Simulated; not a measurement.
# K4Na2Al2F12, PBE: a self-consistent calculation at fixed positions

Program: an electronic-structure code (development build), plane waves with its own PAW datasets. The cell is a slab in vacuum. It was generated, and needn't be a real material.

## Input

Lengths are in Å, energies in eV and positions fractional. Keys for the starting density, mixing and convergence are left out.

```yaml
crystal:
  lattice:
    - [5.559267, 0.0, 0.0]
    - [0.006451, 8.020519, 0.0]
    - [0.0, 0.0, 23.17847136]
  atoms:
    - { symbol: K, position: [0.60971, 0.356867, 0.405022] }
    - { symbol: K, position: [0.104434, 0.861096, 0.52137213] }
    - { symbol: K, position: [0.618631, 0.847324, 0.40063072] }
    - { symbol: K, position: [0.124754, 0.357087, 0.52404633] }
    - { symbol: Na, position: [0.122343, 0.592713, 0.40844187] }
    - { symbol: Na, position: [0.620697, 0.112989, 0.52581157] }
    - { symbol: Al, position: [0.114576, 0.107064, 0.40393847] }
    - { symbol: Al, position: [0.601393, 0.617662, 0.52871902] }
    - { symbol: F, position: [0.327503, 0.113769, 0.46430429] }
    - { symbol: F, position: [0.846644, 0.604226, 0.58034742] }
    - { symbol: F, position: [0.839148, 0.606277, 0.47579115] }
    - { symbol: F, position: [0.359601, 0.093065, 0.5997899] }
    - { symbol: F, position: [0.391106, 0.60498, 0.4696113] }
    - { symbol: F, position: [0.908825, 0.11034, 0.59409538] }
    - { symbol: F, position: [0.881974, 0.114178, 0.46145402] }
    - { symbol: F, position: [0.39278, 0.599654, 0.58029626] }
    - { symbol: F, position: [0.122713, 0.326881, 0.4002101] }
    - { symbol: F, position: [0.627966, 0.843565, 0.52917501] }
    - { symbol: F, position: [0.107254, 0.89817, 0.40121988] }
    - { symbol: F, position: [0.622331, 0.382551, 0.52836838] }
kpoints:
  mp_grid: { grid: [3, 3, 1], shift: [0.0, 0.5, 0.0] }
magnetization:
  spin_polarized: false
scf:
  occupations: { method: fermi_dirac }
hamiltonian:
  pseudopotentials: { kind: paw }
  xc: pbe
basis:
  ecutwfc: 420
```

## Result

- Free energy: -19915.6857 eV per cell, -995.7843 eV per atom (its zero depends on the PAW datasets)
- Energy extrapolated to zero smearing: -19915.5148 eV per cell
- Valence electrons: 144
- k-points at the start of the run: 5
- Spin: not polarised

Electrons near each atom are the smooth valence density's integral over a sphere (radii in Å: K 1.40, Na 1.40, Al 1.40, F 0.96). The spheres may overlap, only waves up to 11 Å⁻¹ are summed, and the values aren't ionic charges.

| Atom | Electrons |
|---|---|
| K 1 | 7.84 |
| K 2 | 7.85 |
| K 3 | 7.82 |
| K 4 | 7.85 |
| Na 5 | 8.51 |
| Na 6 | 8.71 |
| Al 7 | 4.10 |
| Al 8 | 5.05 |
| F 9 | 6.75 |
| F 10 | 6.69 |
| F 11 | 6.77 |
| F 12 | 6.46 |
| F 13 | 6.78 |
| F 14 | 6.49 |
| F 15 | 6.75 |
| F 16 | 6.76 |
| F 17 | 6.77 |
| F 18 | 6.76 |
| F 19 | 6.78 |
| F 20 | 6.75 |

Long-wave Fourier components of the smooth valence density, as its integral over the cell times exp(-iG·r), in electrons:

| h k l | d, Å | Re | Im |
|---|---|---|---|
| 0 0 1 | 23.178 | -130 | -8.09 |
| 0 0 2 | 11.589 | 92.2 | 11.5 |
| 0 1 0 | 8.021 | -0.05 | -2.19 |
| 0 0 3 | 7.726 | -45.2 | -8.45 |
| 0 1 1 | 7.580 | 1.80 | 4.07 |
| 0 1 -1 | 7.580 | -0.74 | -0.59 |
| 0 1 2 | 6.595 | -3.29 | -4.43 |
| 0 1 -2 | 6.595 | 0.41 | 2.90 |
| 0 0 4 | 5.795 | 4.04 | 0.44 |
| 0 1 3 | 5.564 | 2.97 | 3.36 |
| 0 1 -3 | 5.564 | 0.39 | -3.29 |
| 1 0 0 | 5.559 | 0.58 | 0.28 |
| 1 0 1 | 5.406 | -4.21 | -6.27 |
| 1 0 -1 | 5.406 | 4.93 | 3.43 |

This state isn't known to be the ground state.
